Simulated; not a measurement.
# Ga2Cu2S4, PBE: a self-consistent calculation at fixed positions

Program: an electronic-structure code (development build), plane waves with its own PAW datasets. The cell is a crystal's, with a point defect. It was generated, and needn't be a real material.

## Input

Lengths are in Å, energies in eV and positions fractional. Keys for the starting density, mixing and convergence are left out.

```yaml
crystal:
  lattice:
    - [-0.055761, 5.350805, 0.027381]
    - [5.275756, -0.055761, 0.036809]
    - [2.573952, 2.620708, -4.897517]
  atoms:
    - { symbol: Ga, position: [0.973486, 0.005235, 0.005545] }
    - { symbol: Cu, position: [0.778878, 0.242647, 0.450624] }
    - { symbol: Cu, position: [0.508218, 0.535456, 0.996083] }
    - { symbol: Ga, position: [0.230072, 0.748394, 0.500441] }
    - { symbol: S, position: [0.353754, 0.379022, 0.761617] }
    - { symbol: S, position: [0.627391, 0.124341, 0.246501] }
    - { symbol: S, position: [0.867378, 0.843071, 0.810711] }
    - { symbol: S, position: [0.104277, 0.586013, 0.305234] }
kpoints:
  mp_grid: { grid: [4, 4, 4], shift: [0.5, 0.5, 0.5] }
magnetization:
  spin_polarized: false
scf:
  occupations: { method: fermi_dirac }
hamiltonian:
  pseudopotentials: { kind: paw }
  xc: pbe
basis:
  ecutwfc: 420
```

## Result

- Free energy: -24426.7126 eV per cell, -3053.3391 eV per atom (its zero depends on the PAW datasets)
- Energy extrapolated to zero smearing: -24426.7126 eV per cell
- Valence electrons: 88
- k-points at the start of the run: 32
- Spin: not polarised

Electrons near each atom are the smooth valence density's integral over a sphere (radii in Å: Ga 1.40, Cu 1.40, S 1.32). The spheres may overlap, only waves up to 11 Å⁻¹ are summed, and the values aren't ionic charges.

| Atom | Electrons |
|---|---|
| Ga 1 | 12.81 |
| Cu 2 | 19.03 |
| Cu 3 | 19.00 |
| Ga 4 | 12.64 |
| S 5 | 5.49 |
| S 6 | 5.79 |
| S 7 | 5.92 |
| S 8 | 5.79 |

Long-wave Fourier components of the smooth valence density, as its integral over the cell times exp(-iG·r), in electrons:

| h k l | d, Å | Re | Im |
|---|---|---|---|
| 0 0 1 | 4.929 | 1.38 | -5.16 |
| 1 0 0 | 4.723 | -1.02 | 8.70 |
| 1 0 1 | 4.681 | -4.47 | -2.30 |
| 0 1 0 | 4.679 | -6.34 | -2.80 |
| 0 1 1 | 4.623 | -10.8 | 7.33 |
| 1 -1 0 | 3.796 | -0.01 | 7.68 |
| 1 1 1 | 3.717 | -0.19 | -6.54 |
| 1 -1 1 | 3.012 | 49.1 | 16.6 |
| 1 -1 -1 | 3.004 | 46.4 | -12.6 |
| 1 1 0 | 2.993 | 44.5 | 6.83 |
| 1 1 2 | 2.943 | 42.5 | -4.51 |
| 1 0 -1 | 2.813 | -14.2 | 0.11 |
| 0 1 -1 | 2.807 | 0.62 | 8.84 |
| 1 0 2 | 2.787 | -9.93 | 7.15 |

This state isn't known to be the ground state.
